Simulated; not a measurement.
# O6Cr2, r2SCAN: a self-consistent calculation at fixed positions

Program: an electronic-structure code (development build), plane waves with its own PAW datasets. The cell is strained, with displaced atoms. It was generated, and needn't be a real material.

## Input

Lengths are in Å, energies in eV and positions fractional. Keys for the starting density, mixing and convergence are left out.

```yaml
crystal:
  lattice:
    - [2.39592726, 4.29860413, -0.04052749]
    - [2.38470446, -4.29232319, 0.01744788]
    - [0.02767722, 0.03890996, -5.79739729]
  atoms:
    - { symbol: O, position: [0.14621024, 0.45674747, 0.74726841] }
    - { symbol: O, position: [0.45983025, 0.14716679, 0.24816392] }
    - { symbol: Cr, position: [0.90095432, 0.1026209, 0.74815207], spin: 3.0 }
    - { symbol: Cr, position: [0.11044428, 0.91088195, 0.25280306], spin: 3.0 }
    - { symbol: O, position: [0.88257674, 0.88443651, 0.99621392] }
    - { symbol: O, position: [0.88320822, 0.8819692, 0.49829538] }
    - { symbol: O, position: [0.65014916, 0.20291801, 0.74808809] }
    - { symbol: O, position: [0.20282649, 0.66346067, 0.25386363] }
kpoints:
  mp_grid: { grid: [4, 4, 3], shift: [0.5, 0.0, 0.5] }
magnetization:
  spin_polarized: true
scf:
  occupations: { method: methfessel_paxton, width: 0.0185 }
hamiltonian:
  pseudopotentials: { kind: paw }
  xc: r2scan
basis:
  ecutwfc: 500
```

## Result

- Free energy: -10171.5255 eV per cell, -1271.4407 eV per atom (its zero depends on the PAW datasets)
- Energy extrapolated to zero smearing: -10171.5255 eV per cell
- Valence electrons: 64
- k-points at the start of the run: 24
- Spin: collinear, with every site's spin moment under 0.01 μB

Electrons near each atom are the smooth valence density's integral over a sphere (radii in Å: O 0.95, Cr 1.40). The spheres may overlap, only waves up to 11 Å⁻¹ are summed, and the values aren't ionic charges.

| Atom | Electrons |
|---|---|
| O 1 | 5.80 |
| O 2 | 5.86 |
| Cr 3 | 16.93 |
| Cr 4 | 17.19 |
| O 5 | 5.71 |
| O 6 | 5.75 |
| O 7 | 5.73 |
| O 8 | 5.81 |

Long-wave Fourier components of the smooth valence density, as the integral over the cell of the density times exp(-iG·r), in electrons:

| h k l | d, Å | Re | Im |
|---|---|---|---|
| 0 0 1 | 5.797 | -0.57 | 0.10 |
| 1 -1 0 | 4.295 | 3.25 | -0.34 |
| 1 0 0 | 4.182 | 21.3 | 0.26 |
| 0 1 0 | 4.173 | 22.4 | 0.20 |
| 1 -1 1 | 3.474 | -24.9 | 0.12 |
| 1 -1 -1 | 3.429 | 24.9 | -0.08 |
| 1 0 1 | 3.416 | -18.2 | 3.97 |
| 0 1 1 | 3.389 | 17.1 | -4.16 |
| 0 1 -1 | 3.384 | -17.2 | 3.87 |
| 1 0 -1 | 3.368 | 17.4 | -3.60 |
| 0 0 2 | 2.898 | -26.4 | 0.29 |
| 2 -1 0 | 2.459 | 5.41 | 13.8 |
| 1 -2 0 | 2.454 | 6.03 | -13.3 |
| 1 -1 2 | 2.418 | 13.3 | 0.58 |

This state isn't known to be the ground state.
